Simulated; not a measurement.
# Ba2TlYO6, r2SCAN: a self-consistent calculation at fixed positions

Program: an electronic-structure code (development build), plane waves with its own PAW datasets. The cell is a known structure type with other elements put in, at an estimated volume. It was generated, and needn't be a real material.

## Input

Lengths are in Å, energies in eV and positions fractional. Keys for the starting density, mixing and convergence are left out.

```yaml
crystal:
  lattice:
    - [0.0, 4.25837, 4.25837]
    - [4.25837, 0.0, 4.25837]
    - [4.25837, 4.25837, 0.0]
  atoms:
    - { symbol: Ba, position: [0.25, 0.25, 0.25] }
    - { symbol: Ba, position: [0.75, 0.75, 0.75] }
    - { symbol: Tl, position: [0.0, 0.0, 0.0] }
    - { symbol: "Y", position: [0.5, 0.5, 0.5] }
    - { symbol: O, position: [0.754, 0.246, 0.246] }
    - { symbol: O, position: [0.246, 0.754, 0.246] }
    - { symbol: O, position: [0.246, 0.754, 0.754] }
    - { symbol: O, position: [0.754, 0.246, 0.754] }
    - { symbol: O, position: [0.246, 0.246, 0.754] }
    - { symbol: O, position: [0.754, 0.754, 0.246] }
kpoints:
  mp_grid: { grid: [4, 4, 4], shift: [0.0, 0.0, 0.0] }
magnetization:
  spin_polarized: false
scf:
  occupations: { method: fermi_dirac }
  lower_state_search: "off"
hamiltonian:
  pseudopotentials: { kind: paw }
  xc: r2scan
basis:
  ecutwfc: 500
```

## Result

- Free energy: -30665.1219 eV per cell, -3066.5122 eV per atom (its zero depends on the PAW datasets)
- Energy extrapolated to zero smearing: -30665.0301 eV per cell
- Valence electrons: 80
- k-points at the start of the run: 8
- Spin: not polarised

Electrons near each atom are the smooth valence density's integral over a sphere (radii in Å: Ba 1.40, Tl 1.40, Y 1.40, O 0.95). The spheres may overlap, only waves up to 11 Å⁻¹ are summed, and the values aren't ionic charges.

| Atom | Electrons |
|---|---|
| Ba 1 | 7.33 |
| Ba 2 | 7.33 |
| Tl 3 | 11.76 |
| Y 4 | 9.35 |
| O 5 | 5.66 |
| O 6 | 5.66 |
| O 7 | 5.66 |
| O 8 | 5.66 |
| O 9 | 5.66 |
| O 10 | 5.66 |

Long-wave Fourier components of the smooth valence density, as its integral over the cell times exp(-iG·r), in electrons:

| h k l | d, Å | Re | Im |
|---|---|---|---|
| 0 0 1 | 4.917 | 2.71 | 0.00 |
| 0 1 0 | 4.917 | 2.71 | 0.00 |
| 1 0 0 | 4.917 | 2.71 | 0.00 |
| 1 1 1 | 4.917 | 2.71 | 0.00 |
| 0 1 1 | 4.258 | 15.8 | 0.00 |
| 1 0 1 | 4.258 | 15.8 | 0.00 |
| 1 1 0 | 4.258 | 15.8 | 0.00 |
| 0 1 -1 | 3.011 | 9.88 | 0.00 |
| 1 0 -1 | 3.011 | 9.88 | 0.00 |
| 1 1 2 | 3.011 | 9.88 | 0.00 |
| 1 2 1 | 3.011 | 9.88 | 0.00 |
| 1 -1 0 | 3.011 | 9.88 | 0.00 |
| 2 1 1 | 3.011 | 9.88 | 0.00 |
| 0 1 2 | 2.568 | 1.18 | 0.00 |

This state isn't known to be the ground state.
